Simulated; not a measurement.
# Si2Er2La, r2SCAN: a self-consistent calculation at fixed positions

Program: an electronic-structure code (development build), plane waves with its own PAW datasets. The cell is a known structure type with other elements put in, at an estimated volume. It was generated, and needn't be a real material.

## Input

Lengths are in Å, energies in eV and positions fractional. Keys for the starting density, mixing and convergence are left out.

```yaml
crystal:
  lattice:
    - [0.0, 4.563565, 0.0]
    - [4.563565, 0.0, 0.0]
    - [2.281783, 2.281783, -5.230999]
  atoms:
    - { symbol: Si, position: [0.375, 0.375, 0.25] }
    - { symbol: Si, position: [0.625, 0.625, 0.75] }
    - { symbol: Er, position: [0.75, 0.25, 0.5] }
    - { symbol: Er, position: [0.25, 0.75, 0.5] }
    - { symbol: La, position: [0.0, 0.0, 0.0] }
kpoints:
  mp_grid: { grid: [4, 4, 4], shift: [0.0, 0.0, 0.0] }
magnetization:
  spin_polarized: false
scf:
  occupations: { method: methfessel_paxton, width: 0.0816 }
  lower_state_search: standard
hamiltonian:
  pseudopotentials: { kind: paw }
  xc: r2scan
basis:
  ecutwfc: 500
```

## Result

- Free energy: -31736.5300 eV per cell, -6347.3060 eV per atom (its zero depends on the PAW datasets)
- Energy extrapolated to zero smearing: -31736.5300 eV per cell
- Valence electrons: 63
- k-points at the start of the run: 13
- Spin: not polarised

Electrons near each atom are the smooth valence density's integral over a sphere (radii in Å: Si 1.40, Er 1.40, La 1.40). The spheres may overlap, only waves up to 11 Å⁻¹ are summed, and the values aren't ionic charges.

| Atom | Electrons |
|---|---|
| Si 1 | 3.60 |
| Si 2 | 3.60 |
| Er 3 | 20.39 |
| Er 4 | 20.39 |
| La 5 | 8.22 |

Long-wave Fourier components of the smooth valence density, as its integral over the cell times exp(-iG·r), in electrons:

| h k l | d, Å | Re | Im |
|---|---|---|---|
| 0 0 1 | 5.231 | -30.1 | 0.00 |
| 0 1 0 | 4.183 | 3.14 | 0.00 |
| 0 1 1 | 4.183 | 3.14 | 0.00 |
| 1 0 0 | 4.183 | 3.14 | 0.00 |
| 1 0 1 | 4.183 | 3.14 | 0.00 |
| 1 1 1 | 3.227 | -23.2 | 0.00 |
| 1 -1 0 | 3.227 | -23.2 | 0.00 |
| 0 1 2 | 2.771 | 4.74 | 0.00 |
| 0 1 -1 | 2.771 | 4.74 | 0.00 |
| 1 0 2 | 2.771 | 4.74 | 0.00 |
| 1 0 -1 | 2.771 | 4.74 | 0.00 |
| 1 1 0 | 2.746 | 30.6 | 0.00 |
| 1 1 2 | 2.746 | 30.6 | 0.00 |
| 1 -1 1 | 2.746 | 30.6 | 0.00 |

This state isn't known to be the ground state.
